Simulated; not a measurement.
# Tb4F12, PBE: a self-consistent calculation at fixed positions

Program: an electronic-structure code (development build), plane waves with its own PAW datasets. The cell is a known structure type with other elements put in, then strained and with its atoms displaced. It was generated, and needn't be a real material.

## Input

Lengths are in Å, energies in eV and positions fractional. Keys for the starting density, mixing and convergence are left out.

```yaml
crystal:
  lattice:
    - [6.692878, -0.030674, 0.043383]
    - [-0.03293, 7.163993, -0.092111]
    - [0.029665, -0.058669, 4.36748]
  atoms:
    - { symbol: Tb, position: [0.356343, 0.221152, 0.047396] }
    - { symbol: Tb, position: [0.123406, 0.74278, 0.539328] }
    - { symbol: Tb, position: [0.852411, 0.272094, 0.44668] }
    - { symbol: Tb, position: [0.607884, 0.727043, 0.012216] }
    - { symbol: F, position: [0.575226, 0.253224, 0.575389] }
    - { symbol: F, position: [0.994995, 0.748105, 0.128945] }
    - { symbol: F, position: [0.035183, 0.231046, 0.903905] }
    - { symbol: F, position: [0.429099, 0.757245, 0.348364] }
    - { symbol: F, position: [0.148055, 0.048911, 0.338048] }
    - { symbol: F, position: [0.345272, 0.961552, 0.875451] }
    - { symbol: F, position: [0.654086, 0.434421, 0.1431] }
    - { symbol: F, position: [0.818924, 0.558132, 0.595155] }
    - { symbol: F, position: [0.803673, 0.922168, 0.593319] }
    - { symbol: F, position: [0.669942, 0.089748, 0.066781] }
    - { symbol: F, position: [0.337363, 0.591094, 0.837194] }
    - { symbol: F, position: [0.185812, 0.438829, 0.402936] }
kpoints:
  mp_grid: { grid: [3, 3, 4], shift: [0.5, 0.0, 0.0] }
magnetization:
  spin_polarized: false
scf:
  occupations: { method: fermi_dirac }
  lower_state_search: "off"
hamiltonian:
  pseudopotentials: { kind: paw }
  xc: pbe
basis:
  ecutwfc: 420
```

## Result

- Free energy: -49478.3325 eV per cell, -3092.3958 eV per atom (its zero depends on the PAW datasets)
- Energy extrapolated to zero smearing: -49476.6945 eV per cell
- Valence electrons: 160
- k-points at the start of the run: 19
- Spin: not polarised

Electrons near each atom are the smooth valence density's integral over a sphere (radii in Å: Tb 1.40, F 0.96). The spheres may overlap, only waves up to 11 Å⁻¹ are summed, and the values aren't ionic charges.

| Atom | Electrons |
|---|---|
| Tb 1 | 16.88 |
| Tb 2 | 16.91 |
| Tb 3 | 16.98 |
| Tb 4 | 17.02 |
| F 5 | 6.79 |
| F 6 | 6.75 |
| F 7 | 6.71 |
| F 8 | 6.84 |
| F 9 | 6.72 |
| F 10 | 6.77 |
| F 11 | 6.76 |
| F 12 | 6.74 |
| F 13 | 6.67 |
| F 14 | 6.71 |
| F 15 | 6.74 |
| F 16 | 6.72 |

Long-wave Fourier components of the smooth valence density, as the integral over the cell of the density times exp(-iG·r), in electrons:

| h k l | d, Å | Re | Im |
|---|---|---|---|
| 0 1 0 | 7.162 | -1.26 | 0.22 |
| 1 0 0 | 6.692 | -2.73 | -0.99 |
| 1 -1 0 | 4.912 | -6.74 | -4.89 |
| 1 1 0 | 4.868 | 5.79 | -5.30 |
| 0 0 1 | 4.366 | -0.65 | -9.40 |
| 0 1 -1 | 3.772 | 15.5 | -2.04 |
| 0 1 1 | 3.685 | 0.08 | -1.56 |
| 1 0 1 | 3.679 | -33.0 | -4.32 |
| 1 0 -1 | 3.635 | -35.2 | -5.73 |
| 0 2 0 | 3.581 | -42.2 | -8.69 |
| 2 0 0 | 3.346 | -9.31 | -4.44 |
| 1 -1 1 | 3.309 | 25.8 | -1.36 |
| 1 1 -1 | 3.264 | -21.0 | -8.05 |
| 1 1 1 | 3.237 | -30.7 | -9.94 |

This state isn't known to be the ground state. Spin polarisation was switched off, and a magnetic state may lie much lower.
